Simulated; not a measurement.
# Ge2Au2La2, r2SCAN: a self-consistent calculation at fixed positions

Program: an electronic-structure code (development build), plane waves with its own PAW datasets. The cell is a known structure type with other elements put in, at an estimated volume, with no exact symmetry. It was generated, and needn't be a real material.

## Input

Lengths are in Å, energies in eV and positions fractional. Keys for the starting density, mixing and convergence are left out.

```yaml
crystal:
  lattice:
    - [2.29534371, 3.98055749, -0.0566845]
    - [-2.24467972, 3.95130618, -0.00289256]
    - [-0.09318294, -0.05958416, 7.82358582]
  atoms:
    - { symbol: Ge, position: [0.289381, 0.320851, 0.46291] }
    - { symbol: Ge, position: [0.721499, 0.598529, 0.981598] }
    - { symbol: Au, position: [0.343314, 0.325098, 0.01837] }
    - { symbol: Au, position: [0.734013, 0.629539, 0.509303] }
    - { symbol: La, position: [0.977923, 0.021266, 0.261559] }
    - { symbol: La, position: [0.044868, 0.003182, 0.744208] }
kpoints:
  mp_grid: { grid: [5, 5, 3], shift: [0.0, 0.5, 0.5] }
magnetization:
  spin_polarized: false
scf:
  occupations: { method: fermi_dirac, width: 0.1316 }
  lower_state_search: "off"
hamiltonian:
  pseudopotentials: { kind: paw }
  xc: r2scan
basis:
  ecutwfc: 500
```

## Result

- Free energy: -47466.7469 eV per cell, -7911.1245 eV per atom (its zero depends on the PAW datasets)
- Energy extrapolated to zero smearing: -47466.7119 eV per cell
- Valence electrons: 88
- k-points at the start of the run: 38
- Spin: not polarised

Electrons near each atom are the smooth valence density's integral over a sphere (radii in Å: Ge 1.40, Au 1.40, La 1.40). The spheres may overlap, only waves up to 11 Å⁻¹ are summed, and the values aren't ionic charges.

| Atom | Electrons |
|---|---|
| Ge 1 | 13.32 |
| Ge 2 | 13.07 |
| Au 3 | 17.99 |
| Au 4 | 18.10 |
| La 5 | 8.23 |
| La 6 | 8.18 |

Long-wave Fourier components of the smooth valence density, as the integral over the cell of the density times exp(-iG·r), in electrons:

| h k l | d, Å | Re | Im |
|---|---|---|---|
| 0 0 1 | 7.821 | -0.80 | -2.52 |
| 1 1 0 | 3.965 | -18.3 | -3.07 |
| 1 0 0 | 3.961 | -2.70 | 1.66 |
| 0 1 0 | 3.918 | -18.6 | -6.85 |
| 0 0 2 | 3.911 | 37.0 | 3.10 |
| 1 0 -1 | 3.574 | -2.36 | -4.92 |
| 1 1 -1 | 3.558 | -1.11 | 4.17 |
| 0 1 1 | 3.522 | -7.03 | -5.70 |
| 1 1 1 | 3.516 | 11.3 | 6.87 |
| 1 0 1 | 3.494 | -9.43 | -2.80 |
| 0 1 -1 | 3.485 | 3.88 | -6.08 |
| 1 0 -2 | 2.823 | -18.6 | 2.94 |
| 1 1 -2 | 2.805 | -29.9 | 1.04 |
| 0 1 2 | 2.786 | -28.7 | -4.64 |

This state isn't known to be the ground state.
